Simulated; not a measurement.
# Al4Ce2, PBE: a self-consistent calculation at fixed positions

Program: an electronic-structure code (development build), plane waves with its own PAW datasets. The cell is a known structure type with other elements put in, at an estimated volume. It was generated, and needn't be a real material.

## Input

Lengths are in Å, energies in eV and positions fractional. Keys for the starting density, mixing and convergence are left out.

```yaml
crystal:
  lattice:
    - [0.0, 4.049032, 0.0]
    - [4.049032, 0.0, 0.0]
    - [2.024516, 2.024516, -6.819878]
  atoms:
    - { symbol: Al, position: [0.415, 0.415, 0.17] }
    - { symbol: Al, position: [0.165, 0.665, 0.67] }
    - { symbol: Al, position: [0.335, 0.835, 0.33] }
    - { symbol: Al, position: [0.585, 0.585, 0.83] }
    - { symbol: Ce, position: [0.0, 0.0, 0.0] }
    - { symbol: Ce, position: [0.75, 0.25, 0.5] }
kpoints:
  mp_grid: { grid: [5, 5, 3], shift: [0.0, 0.0, 0.0] }
magnetization:
  spin_polarized: false
scf:
  occupations: { method: fermi_dirac }
  lower_state_search: "off"
hamiltonian:
  pseudopotentials: { kind: paw }
  xc: pbe
basis:
  ecutwfc: 420
```

## Result

- Free energy: -15301.1450 eV per cell, -2550.1908 eV per atom (its zero depends on the PAW datasets)
- Energy extrapolated to zero smearing: -15301.0008 eV per cell
- Valence electrons: 36
- k-points at the start of the run: 24
- Spin: not polarised

Electrons near each atom are the smooth valence density's integral over a sphere (radii in Å: Al 1.40, Ce 1.40). The spheres may overlap, only waves up to 11 Å⁻¹ are summed, and the values aren't ionic charges.

| Atom | Electrons |
|---|---|
| Al 1 | 2.68 |
| Al 2 | 2.68 |
| Al 3 | 2.68 |
| Al 4 | 2.68 |
| Ce 5 | 9.46 |
| Ce 6 | 9.46 |

Long-wave Fourier components of the smooth valence density, as its integral over the cell times exp(-iG·r), in electrons:

| h k l | d, Å | Re | Im |
|---|---|---|---|
| 0 1 0 | 3.882 | 4.51 | -4.51 |
| 0 1 1 | 3.882 | 4.51 | 4.51 |
| 1 0 0 | 3.882 | 4.51 | 4.51 |
| 1 0 1 | 3.882 | 4.51 | -4.51 |
| 0 0 2 | 3.410 | 9.18 | 0.00 |
| 0 1 2 | 3.024 | 4.58 | -4.58 |
| 0 1 -1 | 3.024 | 4.58 | 4.58 |
| 1 0 2 | 3.024 | 4.58 | 4.58 |
| 1 0 -1 | 3.024 | 4.58 | -4.58 |
| 1 1 0 | 2.640 | 7.44 | 0.00 |
| 1 1 2 | 2.640 | 7.43 | 0.00 |
| 1 -1 1 | 2.640 | 7.44 | 0.00 |
| 1 -1 -1 | 2.640 | 7.44 | 0.00 |
| 0 1 3 | 2.262 | 2.30 | 2.30 |

This state isn't known to be the ground state.
